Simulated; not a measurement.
# Pd2Si2La, r2SCAN: a self-consistent calculation at fixed positions

Program: an electronic-structure code (development build), plane waves with its own PAW datasets. The cell is a known structure type with other elements put in, then strained and with its atoms displaced. It was generated, and needn't be a real material.

## Input

Lengths are in Å, energies in eV and positions fractional. Keys for the starting density, mixing and convergence are left out.

```yaml
crystal:
  lattice:
    - [-0.002216, 4.121981, -0.003564]
    - [4.11647, -0.002216, 0.00125]
    - [2.055579, 2.064297, -5.101324]
  atoms:
    - { symbol: Pd, position: [0.718513, 0.264496, 0.507371] }
    - { symbol: Pd, position: [0.268307, 0.714127, 0.522844] }
    - { symbol: Si, position: [0.399685, 0.372741, 0.206055] }
    - { symbol: Si, position: [0.643715, 0.648023, 0.749062] }
    - { symbol: La, position: [0.016432, 0.978186, 0.989582] }
kpoints:
  mp_grid: { grid: [5, 5, 4], shift: [0.5, 0.0, 0.5] }
magnetization:
  spin_polarized: false
scf:
  occupations: { method: fermi_dirac, width: 0.05 }
  lower_state_search: "off"
hamiltonian:
  pseudopotentials: { kind: paw }
  xc: r2scan
basis:
  ecutwfc: 500
```

## Result

- Free energy: -21518.4165 eV per cell, -4303.6833 eV per atom (its zero depends on the PAW datasets)
- Energy extrapolated to zero smearing: -21518.4058 eV per cell
- Valence electrons: 55
- k-points at the start of the run: 50
- Spin: not polarised

Electrons near each atom are the smooth valence density's integral over a sphere (radii in Å: Pd 1.40, Si 1.40, La 1.40). The spheres may overlap, only waves up to 11 Å⁻¹ are summed, and the values aren't ionic charges.

| Atom | Electrons |
|---|---|
| Pd 1 | 17.62 |
| Pd 2 | 17.63 |
| Si 3 | 3.57 |
| Si 4 | 3.95 |
| La 5 | 8.29 |

Long-wave Fourier components of the smooth valence density, as the integral over the cell of the density times exp(-iG·r), in electrons:

| h k l | d, Å | Re | Im |
|---|---|---|---|
| 0 0 1 | 5.100 | -22.3 | 3.51 |
| 1 0 1 | 3.824 | 8.32 | -0.52 |
| 1 0 0 | 3.819 | -1.28 | -0.41 |
| 0 1 0 | 3.818 | -1.10 | 0.64 |
| 0 1 1 | 3.817 | 5.40 | 0.84 |
| 1 -1 0 | 2.914 | -16.1 | -0.47 |
| 1 1 1 | 2.911 | -17.1 | -0.06 |
| 1 0 2 | 2.625 | -1.47 | 0.96 |
| 0 1 -1 | 2.622 | 8.09 | 0.74 |
| 0 1 2 | 2.621 | 2.20 | 1.07 |
| 1 0 -1 | 2.621 | 5.92 | -0.41 |
| 0 0 2 | 2.550 | 21.4 | -3.79 |
| 1 -1 1 | 2.532 | 21.4 | -2.72 |
| 1 1 2 | 2.529 | 22.9 | -1.13 |

This state isn't known to be the ground state.
